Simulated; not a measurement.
# Sb4Pr2Ni4, PBE: a self-consistent calculation at fixed positions

Program: an electronic-structure code (development build), plane waves with its own PAW datasets. The cell is strained, with displaced atoms. It was generated, and needn't be a real material.

## Input

Lengths are in Å, energies in eV and positions fractional. Keys for the starting density, mixing and convergence are left out.

```yaml
crystal:
  lattice:
    - [-2.193417, 6.952553, 5.164214]
    - [4.355478, -0.030638, 0.026702]
    - [2.132141, 2.163487, -4.987481]
  atoms:
    - { symbol: Sb, position: [0.18874, 0.401846, 0.433685] }
    - { symbol: Sb, position: [0.711001, 0.371291, 0.979777] }
    - { symbol: Sb, position: [0.301733, 0.619303, 0.027778] }
    - { symbol: Sb, position: [0.810631, 0.640233, 0.566893] }
    - { symbol: Pr, position: [0.003351, 0.988068, 0.980677] }
    - { symbol: Pr, position: [0.475767, 0.019906, 0.441626] }
    - { symbol: Ni, position: [0.385955, 0.258888, 0.859827] }
    - { symbol: Ni, position: [0.865423, 0.273448, 0.39033] }
    - { symbol: Ni, position: [0.10839, 0.67972, 0.617774] }
    - { symbol: Ni, position: [0.628459, 0.745103, 0.107086] }
kpoints:
  mp_grid: { grid: [2, 5, 4], shift: [0.5, 0.0, 0.5] }
magnetization:
  spin_polarized: false
scf:
  occupations: { method: fermi_dirac }
  lower_state_search: "off"
hamiltonian:
  pseudopotentials: { kind: paw }
  xc: pbe
basis:
  ecutwfc: 420
```

## Result

- Free energy: -63168.6921 eV per cell, -6316.8692 eV per atom (its zero depends on the PAW datasets)
- Energy extrapolated to zero smearing: -63168.2003 eV per cell
- Valence electrons: 158
- k-points at the start of the run: 20
- Spin: not polarised

Electrons near each atom are the smooth valence density's integral over a sphere (radii in Å: Sb 1.40, Pr 1.40, Ni 1.38). The spheres may overlap, only waves up to 11 Å⁻¹ are summed, and the values aren't ionic charges.

| Atom | Electrons |
|---|---|
| Sb 1 | 13.46 |
| Sb 2 | 13.50 |
| Sb 3 | 13.42 |
| Sb 4 | 13.46 |
| Pr 5 | 10.41 |
| Pr 6 | 10.39 |
| Ni 7 | 17.68 |
| Ni 8 | 17.88 |
| Ni 9 | 17.93 |
| Ni 10 | 17.74 |

Long-wave Fourier components of the smooth valence density, as the integral over the cell of the density times exp(-iG·r), in electrons:

| h k l | d, Å | Re | Im |
|---|---|---|---|
| 1 0 0 | 8.428 | 2.61 | 1.54 |
| 0 0 1 | 5.310 | 0.93 | 0.22 |
| 1 0 -1 | 5.042 | -48.3 | -1.92 |
| 2 0 0 | 4.214 | -16.1 | 3.67 |
| 1 0 1 | 4.091 | -14.1 | 5.17 |
| 0 1 0 | 4.016 | -25.8 | -0.03 |
| 1 -1 -1 | 3.980 | -1.67 | -4.40 |
| 1 -1 0 | 3.873 | -6.76 | -0.10 |
| 0 1 1 | 3.816 | 3.58 | -1.14 |
| 2 0 -1 | 3.743 | 1.83 | -7.71 |
| 1 1 0 | 3.420 | -6.77 | 6.42 |
| 2 -1 -1 | 3.415 | 5.90 | -1.21 |
| 2 -1 0 | 3.170 | -7.34 | 4.09 |
| 1 1 1 | 3.126 | -6.50 | -6.23 |

This state isn't known to be the ground state. Spin polarisation was switched off, and a magnetic state may lie much lower.
